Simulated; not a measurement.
# Se8Ga2Cr3Fe, a composed functional: a self-consistent calculation at fixed positions

Program: an electronic-structure code (development build), plane waves with its own PAW datasets. The cell is a known structure type with other elements put in, at an estimated volume. It was generated, and needn't be a real material.

## Input

Lengths are in Å, energies in eV and positions fractional. Keys for the starting density, mixing and convergence are left out.

```yaml
crystal:
  lattice:
    - [7.706398, 0.0, 0.0]
    - [-3.853199, 6.673937, 0.0]
    - [0.0, 0.0, 6.211053]
  atoms:
    - { symbol: Se, position: [0.33333, 0.66667, 0.76685] }
    - { symbol: Se, position: [0.66667, 0.33333, 0.23315] }
    - { symbol: Se, position: [0.65026, 0.82513, 0.23565] }
    - { symbol: Se, position: [0.17487, 0.82513, 0.23565] }
    - { symbol: Se, position: [0.17487, 0.34974, 0.23565] }
    - { symbol: Se, position: [0.82513, 0.65026, 0.76435] }
    - { symbol: Se, position: [0.82513, 0.17487, 0.76435] }
    - { symbol: Se, position: [0.34974, 0.17487, 0.76435] }
    - { symbol: Ga, position: [0.33333, 0.66667, 0.39265] }
    - { symbol: Ga, position: [0.66667, 0.33333, 0.60735] }
    - { symbol: Cr, position: [0.5, 0.0, 0.0] }
    - { symbol: Cr, position: [0.0, 0.5, 0.0] }
    - { symbol: Cr, position: [0.5, 0.5, 0.0] }
    - { symbol: Fe, position: [0.0, 0.0, 0.5] }
kpoints:
  mp_grid: { grid: [3, 3, 3], shift: [0.0, 0.0, 0.0] }
magnetization:
  spin_polarized: false
scf:
  occupations: { method: fermi_dirac }
  lower_state_search: "off"
hamiltonian:
  pseudopotentials: { kind: paw }
  xc: { exchange: r2scan, correlation: pbe }
basis:
  ecutwfc: 500
```

## Result

- Free energy: -66033.1754 eV per cell, -4716.6554 eV per atom (its zero depends on the PAW datasets)
- Energy extrapolated to zero smearing: -66032.8468 eV per cell
- Valence electrons: 212
- k-points at the start of the run: 7
- Spin: not polarised

Electrons near each atom are the smooth valence density's integral over a sphere (radii in Å: Se 1.40, Ga 1.40, Cr 1.40, Fe 1.40). The spheres may overlap, only waves up to 11 Å⁻¹ are summed, and the values aren't ionic charges.

| Atom | Electrons |
|---|---|
| Se 1 | 15.12 |
| Se 2 | 15.12 |
| Se 3 | 15.12 |
| Se 4 | 15.12 |
| Se 5 | 15.12 |
| Se 6 | 15.12 |
| Se 7 | 15.12 |
| Se 8 | 15.12 |
| Ga 9 | 12.40 |
| Ga 10 | 12.40 |
| Cr 11 | 13.03 |
| Cr 12 | 13.03 |
| Cr 13 | 13.03 |
| Fe 14 | 14.82 |

Long-wave Fourier components of the smooth valence density, as its integral over the cell times exp(-iG·r), in electrons:

| h k l | d, Å | Re | Im |
|---|---|---|---|
| 0 1 0 | 6.674 | -14.9 | 0.00 |
| 1 0 0 | 6.674 | -14.9 | 0.00 |
| 1 -1 0 | 6.674 | -14.9 | 0.00 |
| 0 0 1 | 6.211 | 15.6 | 0.00 |
| 0 1 1 | 4.547 | -2.70 | 0.00 |
| 0 1 -1 | 4.547 | -31.6 | 0.00 |
| 1 0 1 | 4.547 | -31.6 | 0.00 |
| 1 0 -1 | 4.547 | -2.70 | 0.00 |
| 1 -1 1 | 4.547 | -2.70 | 0.00 |
| 1 -1 -1 | 4.547 | -31.6 | 0.00 |
| 1 1 0 | 3.853 | 22.8 | 0.00 |
| 1 -2 0 | 3.853 | 22.8 | 0.00 |
| 2 -1 0 | 3.853 | 22.8 | 0.00 |
| 0 2 0 | 3.337 | -14.0 | 0.00 |

This state isn't known to be the ground state.
